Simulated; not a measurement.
# AsO6BaEr, r2SCAN +U: a self-consistent calculation at fixed positions

Program: an electronic-structure code (development build), plane waves with its own PAW datasets. The cell is a crystal's, with a point defect. It was generated, and needn't be a real material.

## Input

Lengths are in Å, energies in eV and positions fractional. Keys for the starting density, mixing and convergence are left out.

```yaml
crystal:
  lattice:
    - [0.03599, 4.22909, 4.270389]
    - [4.164204, 0.08648, 4.219899]
    - [4.270328, 4.284723, -0.019644]
  atoms:
    - { symbol: As, position: [0.00225, 0.991968, 0.002143] }
    - { symbol: O, position: [0.74918, 0.24006, 0.258221] }
    - { symbol: O, position: [0.247206, 0.763517, 0.240954] }
    - { symbol: O, position: [0.248788, 0.758823, 0.744523] }
    - { symbol: O, position: [0.756251, 0.258305, 0.738734] }
    - { symbol: O, position: [0.244029, 0.252865, 0.745029] }
    - { symbol: O, position: [0.748913, 0.757594, 0.245999] }
    - { symbol: Ba, position: [0.243214, 0.259905, 0.254814] }
    - { symbol: Er, position: [0.49814, 0.495606, 0.499643], spin: 3.0 }
kpoints:
  mp_grid: { grid: [4, 4, 4], shift: [0.5, 0.0, 0.5] }
magnetization:
  spin_polarized: true
scf:
  occupations: { method: fermi_dirac, width: 0.0676 }
hamiltonian:
  pseudopotentials: { kind: paw }
  xc: r2scan
  hubbard:
    sites: [{ species: Er, l: f, u_eff: 4.94 }]
    projectors: all-electron-ortho-atomic
total_charge: -1
basis:
  ecutwfc: 500
```

## Result

- Free energy: -26334.0690 eV per cell, -2926.0077 eV per atom (its zero depends on the PAW datasets)
- Energy extrapolated to zero smearing: -26334.0422 eV per cell
- Valence electrons: 84
- k-points at the start of the run: 32
- Spin: collinear
- Total spin moment of the cell: about 4.0 μB

Electrons near each atom are the smooth valence density's integral over a sphere (radii in Å: As 1.40, O 0.95, Ba 1.40, Er 1.40). The spheres may overlap, only waves up to 11 Å⁻¹ are summed, and the values aren't ionic charges. The spin moments are the program's own, from other spheres that don't overlap.

| Atom | Electrons | Spin moment, μB |
|---|---|---|
| As 1 | 14.04 | -0.01 |
| O 2 | 5.62 | 0.17 |
| O 3 | 5.63 | 0.12 |
| O 4 | 5.62 | 0.14 |
| O 5 | 5.60 | 0.22 |
| O 6 | 5.60 | 0.22 |
| O 7 | 5.61 | 0.13 |
| Ba 8 | 7.37 | -0.01 |
| Er 9 | 20.40 | 2.95 |

Eigenvalues of the Hubbard occupation matrices (spin up; spin down):

- Er 9 4f: 0.99 0.99 0.99 1.00 1.00 1.00 1.00; 0.01 0.02 0.02 0.99 0.99 0.99 0.99

Long-wave Fourier components of the smooth valence density, as its integral over the cell times exp(-iG·r), in electrons:

| h k l | d, Å | Re | Im |
|---|---|---|---|
| 0 0 1 | 4.946 | -6.64 | -6.49 |
| 1 1 1 | 4.915 | -4.93 | 5.76 |
| 1 0 0 | 4.858 | -5.07 | -6.55 |
| 0 1 0 | 4.781 | -5.21 | -5.96 |
| 1 1 0 | 4.254 | 33.8 | 0.58 |
| 1 0 1 | 4.212 | 33.7 | -0.20 |
| 0 1 1 | 4.197 | 33.7 | 1.40 |
| 1 1 2 | 3.025 | 18.5 | 0.49 |
| 1 0 -1 | 3.013 | 18.5 | -0.37 |
| 2 1 1 | 3.005 | 18.5 | 0.79 |
| 0 1 -1 | 2.982 | 18.4 | 2.74 |
| 1 2 1 | 2.963 | 18.2 | 0.68 |
| 1 -1 0 | 2.924 | 18.1 | -0.56 |
| 1 1 -1 | 2.575 | -5.23 | -2.50 |

This state isn't known to be the ground state. An open f shell has many self-consistent states, and a run often ends in a higher one.
